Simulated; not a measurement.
# Sn3Ag3Lu3, r2SCAN: a self-consistent calculation at fixed positions

Program: an electronic-structure code (development build), plane waves with its own PAW datasets. The cell is a known structure type with other elements put in, then strained and with its atoms displaced. It was generated, and needn't be a real material.

## Input

Lengths are in Å, energies in eV and positions fractional. Keys for the starting density, mixing and convergence are left out.

```yaml
crystal:
  lattice:
    - [3.684487, 6.44417, -0.046419]
    - [-3.635633, 6.415964, 0.073898]
    - [-0.071049, 0.009369, 4.30444]
  atoms:
    - { symbol: Sn, position: [0.00657, 0.00069, 0.002512] }
    - { symbol: Ag, position: [0.248886, 0.757894, 0.497829] }
    - { symbol: Ag, position: [0.75643, 0.998884, 0.50335] }
    - { symbol: Ag, position: [0.007686, 0.251126, 0.506766] }
    - { symbol: Lu, position: [0.578105, 0.422243, 0.007739] }
    - { symbol: Lu, position: [0.41972, 0.003046, 0.005826] }
    - { symbol: Lu, position: [0.002521, 0.581759, 0.002316] }
    - { symbol: Sn, position: [0.333184, 0.334431, 0.505035] }
    - { symbol: Sn, position: [0.666759, 0.671538, 0.498923] }
kpoints:
  mp_grid: { grid: [3, 3, 4], shift: [0.5, 0.0, 0.0] }
magnetization:
  spin_polarized: false
scf:
  occupations: { method: fermi_dirac }
  lower_state_search: "off"
hamiltonian:
  pseudopotentials: { kind: paw }
  xc: r2scan
basis:
  ecutwfc: 500
```

## Result

- Free energy: -85163.5800 eV per cell, -9462.6200 eV per atom (its zero depends on the PAW datasets)
- Energy extrapolated to zero smearing: -85163.5507 eV per cell
- Valence electrons: 174
- k-points at the start of the run: 19
- Spin: not polarised

Electrons near each atom are the smooth valence density's integral over a sphere (radii in Å: Sn 1.40, Ag 1.40, Lu 1.40). The spheres may overlap, only waves up to 11 Å⁻¹ are summed, and the values aren't ionic charges.

| Atom | Electrons |
|---|---|
| Sn 1 | 12.46 |
| Ag 2 | 18.16 |
| Ag 3 | 18.14 |
| Ag 4 | 18.16 |
| Lu 5 | 22.77 |
| Lu 6 | 22.81 |
| Lu 7 | 22.79 |
| Sn 8 | 12.54 |
| Sn 9 | 12.53 |

Long-wave Fourier components of the smooth valence density, as the integral over the cell of the density times exp(-iG·r), in electrons:

| h k l | d, Å | Re | Im |
|---|---|---|---|
| 1 1 0 | 6.430 | -0.34 | -0.22 |
| 1 0 0 | 6.381 | 0.91 | -1.98 |
| 0 1 0 | 6.338 | 1.18 | 0.34 |
| 0 0 1 | 4.303 | 4.01 | -1.16 |
| 2 1 0 | 3.711 | -10.1 | 6.02 |
| 1 2 0 | 3.686 | -8.02 | -5.54 |
| 1 -1 0 | 3.659 | -6.82 | -6.49 |
| 1 0 -1 | 3.612 | -10.1 | -1.72 |
| 0 1 1 | 3.612 | -9.44 | 0.12 |
| 1 1 1 | 3.583 | -9.05 | 0.11 |
| 1 1 -1 | 3.568 | -8.62 | 1.21 |
| 1 0 1 | 3.524 | -10.2 | 1.25 |
| 0 1 -1 | 3.510 | -11.0 | -0.62 |
| 2 2 0 | 3.215 | 23.6 | -0.15 |

This state isn't known to be the ground state.
